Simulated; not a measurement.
# W4Pd2MoCl6K2, PBE: a self-consistent calculation at fixed positions

Program: an electronic-structure code (development build), plane waves with its own PAW datasets. The cell is a stack of two films. It was generated, and needn't be a real material.

## Input

Lengths are in Å, energies in eV and positions fractional. Keys for the starting density, mixing and convergence are left out.

```yaml
crystal:
  lattice:
    - [5.994137, 0.047082, 0.008517]
    - [2.956294, -5.109045, -0.041078]
    - [0.016021, 0.098467, 11.421067]
  atoms:
    - { symbol: W, position: [0.94834, 0.993285, 0.127037] }
    - { symbol: W, position: [0.577653, 0.17689, 0.292727] }
    - { symbol: W, position: [0.387215, 0.474218, 0.117846] }
    - { symbol: W, position: [0.383138, 0.011737, 0.117025] }
    - { symbol: Pd, position: [0.972631, 0.489193, 0.234279] }
    - { symbol: Pd, position: [0.930829, 0.49401, 0.02075] }
    - { symbol: Mo, position: [0.62304, 0.339547, 0.636296] }
    - { symbol: Cl, position: [0.837212, 0.491975, 0.480225] }
    - { symbol: Cl, position: [0.003127, 0.18161, 0.796752] }
    - { symbol: Cl, position: [0.517785, 0.151764, 0.789486] }
    - { symbol: Cl, position: [0.379662, 0.485063, 0.487996] }
    - { symbol: Cl, position: [0.479053, 0.660689, 0.77021] }
    - { symbol: Cl, position: [0.817154, 0.9778, 0.483785] }
    - { symbol: K, position: [0.000921, 0.668256, 0.811256] }
    - { symbol: K, position: [0.320721, 0.02283, 0.467236] }
kpoints:
  mp_grid: { grid: [4, 4, 2], shift: [0.5, 0.0, 0.5] }
magnetization:
  spin_polarized: false
scf:
  occupations: { method: fermi_dirac }
  lower_state_search: "off"
hamiltonian:
  pseudopotentials: { kind: paw }
  xc: pbe
basis:
  ecutwfc: 420
```

## Result

- Free energy: -69989.0666 eV per cell, -4665.9378 eV per atom (its zero depends on the PAW datasets)
- Energy extrapolated to zero smearing: -69988.8080 eV per cell
- Valence electrons: 166
- k-points at the start of the run: 16
- Spin: not polarised

Electrons near each atom are the smooth valence density's integral over a sphere (radii in Å: W 1.40, Pd 1.40, Mo 1.40, Cl 1.28, K 1.40). The spheres may overlap, only waves up to 11 Å⁻¹ are summed, and the values aren't ionic charges.

| Atom | Electrons |
|---|---|
| W 1 | 12.10 |
| W 2 | 12.32 |
| W 3 | 12.20 |
| W 4 | 12.14 |
| Pd 5 | 17.11 |
| Pd 6 | 17.16 |
| Mo 7 | 12.87 |
| Cl 8 | 6.26 |
| Cl 9 | 6.21 |
| Cl 10 | 6.28 |
| Cl 11 | 6.47 |
| Cl 12 | 6.34 |
| Cl 13 | 6.32 |
| K 14 | 7.94 |
| K 15 | 7.93 |

Long-wave Fourier components of the smooth valence density, as its integral over the cell times exp(-iG·r), in electrons:

| h k l | d, Å | Re | Im |
|---|---|---|---|
| 0 0 1 | 11.420 | 15.1 | -26.1 |
| 0 0 2 | 5.710 | -7.27 | -28.1 |
| 1 0 0 | 5.212 | 5.18 | 10.3 |
| 1 1 0 | 5.141 | -10.6 | 8.81 |
| 0 1 0 | 5.131 | -20.1 | -22.8 |
| 1 0 1 | 4.761 | 16.8 | -15.7 |
| 1 0 -1 | 4.721 | 26.3 | 1.05 |
| 0 1 -1 | 4.712 | -1.83 | 8.65 |
| 1 1 -1 | 4.699 | -20.8 | -23.1 |
| 1 1 1 | 4.676 | -9.86 | 13.2 |
| 0 1 1 | 4.651 | -13.8 | 6.14 |
| 1 0 2 | 3.871 | 1.99 | 2.30 |
| 0 1 -2 | 3.850 | 4.73 | 1.71 |
| 1 1 -2 | 3.833 | -1.37 | 0.50 |

This state isn't known to be the ground state.
